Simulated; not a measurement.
# La2BiHg5, PBEsol: a self-consistent calculation at fixed positions

Program: an electronic-structure code (development build), plane waves with its own PAW datasets. The cell is a crystal's, with a point defect. It was generated, and needn't be a real material.

## Input

Lengths are in Å, energies in eV and positions fractional. Keys for the starting density, mixing and convergence are left out.

```yaml
crystal:
  lattice:
    - [4.888875, -0.182751, -4.978815]
    - [-0.129449, 4.982005, 0.053302]
    - [4.74445, -0.076146, 4.834389]
  atoms:
    - { symbol: La, position: [0.964677, 0.971318, 0.996087] }
    - { symbol: La, position: [0.496988, 0.003849, 0.509719] }
    - { symbol: Bi, position: [0.252019, 0.498627, 0.741533] }
    - { symbol: Hg, position: [0.727923, 0.495393, 0.231057] }
    - { symbol: Hg, position: [0.995976, 0.033435, 0.49269] }
    - { symbol: Hg, position: [0.49671, 0.962684, 0.990433] }
    - { symbol: Hg, position: [0.258899, 0.473947, 0.26524] }
    - { symbol: Hg, position: [0.763019, 0.541387, 0.749581] }
kpoints:
  mp_grid: { grid: [3, 4, 3], shift: [0.5, 0.0, 0.5] }
magnetization:
  spin_polarized: false
scf:
  occupations: { method: fermi_dirac }
  lower_state_search: "off"
hamiltonian:
  pseudopotentials: { kind: paw }
  xc: pbesol
basis:
  ecutwfc: 420
```

## Result

- Free energy: -92907.7535 eV per cell, -11613.4692 eV per atom (its zero depends on the PAW datasets)
- Energy extrapolated to zero smearing: -92907.6309 eV per cell
- Valence electrons: 137
- k-points at the start of the run: 19
- Spin: not polarised

Electrons near each atom are the smooth valence density's integral over a sphere (radii in Å: La 1.40, Bi 1.40, Hg 1.40). The spheres may overlap, only waves up to 11 Å⁻¹ are summed, and the values aren't ionic charges.

| Atom | Electrons |
|---|---|
| La 1 | 8.15 |
| La 2 | 8.14 |
| Bi 3 | 12.82 |
| Hg 4 | 18.53 |
| Hg 5 | 18.54 |
| Hg 6 | 18.56 |
| Hg 7 | 18.52 |
| Hg 8 | 18.57 |

Long-wave Fourier components of the smooth valence density, as its integral over the cell times exp(-iG·r), in electrons:

| h k l | d, Å | Re | Im |
|---|---|---|---|
| 1 0 0 | 6.969 | -2.42 | 6.74 |
| 0 0 1 | 6.771 | -0.33 | -3.87 |
| 0 1 0 | 4.976 | -14.0 | 2.53 |
| 1 0 -1 | 4.904 | -14.0 | 2.69 |
| 1 0 1 | 4.810 | -24.4 | 7.37 |
| 1 -1 0 | 4.154 | 7.96 | 1.84 |
| 0 1 -1 | 4.054 | 7.16 | 2.23 |
| 0 1 1 | 3.967 | -7.07 | 13.8 |
| 1 1 0 | 3.953 | -4.41 | -8.17 |
| 1 -1 1 | 3.553 | -13.1 | -6.86 |
| 1 -1 -1 | 3.529 | -22.0 | 0.22 |
| 2 0 0 | 3.485 | -12.9 | 3.91 |
| 1 1 -1 | 3.458 | -21.5 | 4.67 |
| 0 0 2 | 3.386 | -12.7 | 0.95 |

This state isn't known to be the ground state.
